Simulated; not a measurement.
# Au2Sn2Mg2, PBE: a self-consistent calculation at fixed positions

Program: an electronic-structure code (development build), plane waves with its own PAW datasets. The cell is a crystal's, with a point defect. It was generated, and needn't be a real material.

## Input

Lengths are in Å, energies in eV and positions fractional. Keys for the starting density, mixing and convergence are left out.

```yaml
crystal:
  lattice:
    - [-3.354092, 6.580682, 3.233531]
    - [3.315038, -0.022902, 3.240281]
    - [3.298291, 3.265518, -0.006155]
  atoms:
    - { symbol: Au, position: [0.997506, 0.986759, 0.012466] }
    - { symbol: Sn, position: [0.491442, 0.51241, 0.997471] }
    - { symbol: Au, position: [0.128073, 0.376255, 0.247672] }
    - { symbol: Sn, position: [0.626899, 0.863289, 0.260197] }
    - { symbol: Mg, position: [0.256371, 0.756974, 0.495262] }
    - { symbol: Mg, position: [0.743139, 0.26787, 0.507611] }
kpoints:
  mp_grid: { grid: [3, 5, 5], shift: [0.5, 0.0, 0.5] }
magnetization:
  spin_polarized: false
scf:
  occupations: { method: fermi_dirac }
  lower_state_search: "off"
hamiltonian:
  pseudopotentials: { kind: paw }
  xc: pbe
basis:
  ecutwfc: 420
```

## Result

- Free energy: -42195.0316 eV per cell, -7032.5053 eV per atom (its zero depends on the PAW datasets)
- Energy extrapolated to zero smearing: -42194.9875 eV per cell
- Valence electrons: 86
- k-points at the start of the run: 38
- Spin: not polarised

Electrons near each atom are the smooth valence density's integral over a sphere (radii in Å: Au 1.40, Sn 1.40, Mg 1.40). The spheres may overlap, only waves up to 11 Å⁻¹ are summed, and the values aren't ionic charges.

| Atom | Electrons |
|---|---|
| Au 1 | 17.75 |
| Sn 2 | 12.34 |
| Au 3 | 17.86 |
| Sn 4 | 12.50 |
| Mg 5 | 8.87 |
| Mg 6 | 8.93 |

Long-wave Fourier components of the smooth valence density, as its integral over the cell times exp(-iG·r), in electrons:

| h k l | d, Å | Re | Im |
|---|---|---|---|
| 1 0 0 | 7.597 | 7.52 | -4.00 |
| 0 1 1 | 3.974 | 2.47 | 3.60 |
| 1 0 1 | 3.951 | 1.80 | -5.08 |
| 0 1 0 | 3.928 | 0.10 | -0.41 |
| 1 -1 0 | 3.804 | 9.10 | 22.7 |
| 2 0 0 | 3.799 | 7.32 | -22.2 |
| 0 0 1 | 3.779 | 7.62 | -24.4 |
| 1 1 1 | 3.769 | 8.28 | 25.0 |
| 1 -1 -1 | 3.316 | 14.5 | 2.98 |
| 2 0 1 | 3.284 | 14.5 | 1.50 |
| 1 1 0 | 3.242 | 14.4 | -0.28 |
| 2 -1 0 | 3.042 | 7.67 | 0.82 |
| 1 0 -1 | 3.006 | 7.76 | 2.65 |
| 2 1 1 | 2.987 | 6.39 | 2.28 |

This state isn't known to be the ground state.
